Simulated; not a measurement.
# MnS, r2SCAN +U with spin-orbit coupling: a self-consistent calculation at fixed positions

Program: an electronic-structure code (development build), plane waves with its own PAW datasets. The cell is a known structure type with other elements put in, at an estimated volume. It was generated, and needn't be a real material.

## Input

Lengths are in Å, energies in eV and positions fractional. Keys for the starting density, mixing and convergence are left out.

```yaml
crystal:
  lattice:
    - [0.0, 2.58663, 2.58663]
    - [2.58663, 0.0, 2.58663]
    - [2.58663, 2.58663, 0.0]
  atoms:
    - { symbol: Mn, position: [0.0, 0.0, 0.0], spin: 4.5, spin_axis: [0.24897, 0.81524, -0.52287] }
    - { symbol: S, position: [0.5, 0.5, 0.5] }
kpoints:
  mp_grid: { grid: [6, 6, 6], shift: [0.0, 0.0, 0.0] }
magnetization:
  noncollinear: true
  spin_orbit: true
scf:
  occupations: { method: fermi_dirac }
hamiltonian:
  pseudopotentials: { kind: paw_fr }
  xc: r2scan
  hubbard:
    projectors: all-electron-ortho-atomic
    sites: [{ species: Mn, l: d, u_eff: 5.65 }]
basis:
  ecutwfc: 500
```

## Result

- Free energy: -4809.6463 eV per cell, -2404.8232 eV per atom (its zero depends on the PAW datasets)
- Energy extrapolated to zero smearing: -4809.6463 eV per cell
- Valence electrons: 21
- k-points at the start of the run: 112
- Spin: spinor wavefunctions
- Total spin moment of the cell: about (1.2, 4.1, -2.6) μB

Electrons near each atom are the smooth valence density's integral over a sphere (radii in Å: Mn 1.40, S 1.32). The spheres may overlap, only waves up to 11 Å⁻¹ are summed, and the values aren't ionic charges. The spin moments are the program's own, under a smooth weight round each atom that overlaps its neighbours', so an atom can show some of a neighbour's spin and they needn't add up to the total.

| Atom | Electrons | Spin moment (x, y, z), μB |
|---|---|---|
| Mn 1 | 13.86 | 1.08, 3.55, -2.28 |
| S 2 | 5.56 | 0.04, 0.13, -0.09 |

Eigenvalues of the Hubbard occupation matrices (spin and orbital together):

- Mn 1 3d: 0.02 0.02 0.02 0.08 0.08 0.99 0.99 1.00 1.00 1.00

Long-wave Fourier components of the smooth valence density, as its integral over the cell times exp(-iG·r), in electrons:

| h k l | d, Å | Re | Im |
|---|---|---|---|
| 0 0 1 | 2.987 | 7.56 | 0.00 |
| 0 1 0 | 2.987 | 7.56 | 0.00 |
| 1 0 0 | 2.987 | 7.56 | 0.00 |
| 1 1 1 | 2.987 | 7.56 | 0.00 |
| 0 1 1 | 2.587 | 11.3 | 0.00 |
| 1 0 1 | 2.587 | 11.3 | 0.00 |
| 1 1 0 | 2.587 | 11.3 | 0.00 |
| 0 1 -1 | 1.829 | 7.37 | 0.00 |
| 1 0 -1 | 1.829 | 7.37 | 0.00 |
| 1 1 2 | 1.829 | 7.37 | 0.00 |
| 1 -1 0 | 1.829 | 7.37 | 0.00 |
| 1 2 1 | 1.829 | 7.37 | 0.00 |
| 2 1 1 | 1.829 | 7.37 | 0.00 |
| 0 1 2 | 1.560 | 5.65 | 0.00 |

This state isn't known to be the ground state.
